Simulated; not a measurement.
# Ba2Hg, r2SCAN: a self-consistent calculation at fixed positions

Program: an electronic-structure code (development build), plane waves with its own PAW datasets. The cell is strained, with displaced atoms. It was generated, and needn't be a real material.

## Input

Lengths are in Å, energies in eV and positions fractional. Keys for the starting density, mixing and convergence are left out.

```yaml
crystal:
  lattice:
    - [-0.010954, 4.19664, -0.023689]
    - [4.146405, -0.010954, 0.004191]
    - [2.060148, 2.135681, -7.622609]
  atoms:
    - { symbol: Ba, position: [0.388766, 0.334212, 0.209145] }
    - { symbol: Ba, position: [0.606501, 0.611898, 0.736498] }
    - { symbol: Hg, position: [0.935084, 0.981889, 0.98962] }
kpoints:
  mp_grid: { grid: [5, 5, 3], shift: [0.5, 0.5, 0.0] }
magnetization:
  spin_polarized: false
scf:
  occupations: { method: fermi_dirac, width: 0.0201 }
  lower_state_search: "off"
hamiltonian:
  pseudopotentials: { kind: paw }
  xc: r2scan
basis:
  ecutwfc: 500
```

## Result

- Free energy: -25757.7984 eV per cell, -8585.9328 eV per atom (its zero depends on the PAW datasets)
- Energy extrapolated to zero smearing: -25757.7949 eV per cell
- Valence electrons: 40
- k-points at the start of the run: 38
- Spin: not polarised

Electrons near each atom are the smooth valence density's integral over a sphere (radii in Å: Ba 1.40, Hg 1.40). The spheres may overlap, only waves up to 11 Å⁻¹ are summed, and the values aren't ionic charges.

| Atom | Electrons |
|---|---|
| Ba 1 | 7.39 |
| Ba 2 | 7.36 |
| Hg 3 | 18.68 |

Long-wave Fourier components of the smooth valence density, as its integral over the cell times exp(-iG·r), in electrons:

| h k l | d, Å | Re | Im |
|---|---|---|---|
| 0 0 1 | 7.612 | 19.9 | 1.44 |
| 1 0 1 | 4.057 | 6.52 | 5.67 |
| 1 0 0 | 4.034 | 6.03 | 5.94 |
| 0 1 0 | 4.003 | 8.63 | 0.60 |
| 0 1 1 | 3.999 | 7.11 | -0.06 |
| 0 0 2 | 3.806 | 5.71 | -1.27 |
| 1 0 2 | 3.252 | 16.1 | 8.61 |
| 1 0 -1 | 3.216 | 16.6 | 3.81 |
| 0 1 -1 | 3.214 | 18.5 | 0.63 |
| 0 1 2 | 3.208 | 16.1 | 5.02 |
| 1 -1 0 | 2.957 | 18.3 | 2.60 |
| 1 1 1 | 2.942 | 16.4 | 9.09 |
| 1 -1 1 | 2.765 | 10.1 | 4.06 |
| 1 1 2 | 2.750 | 9.81 | 7.36 |

This state isn't known to be the ground state.
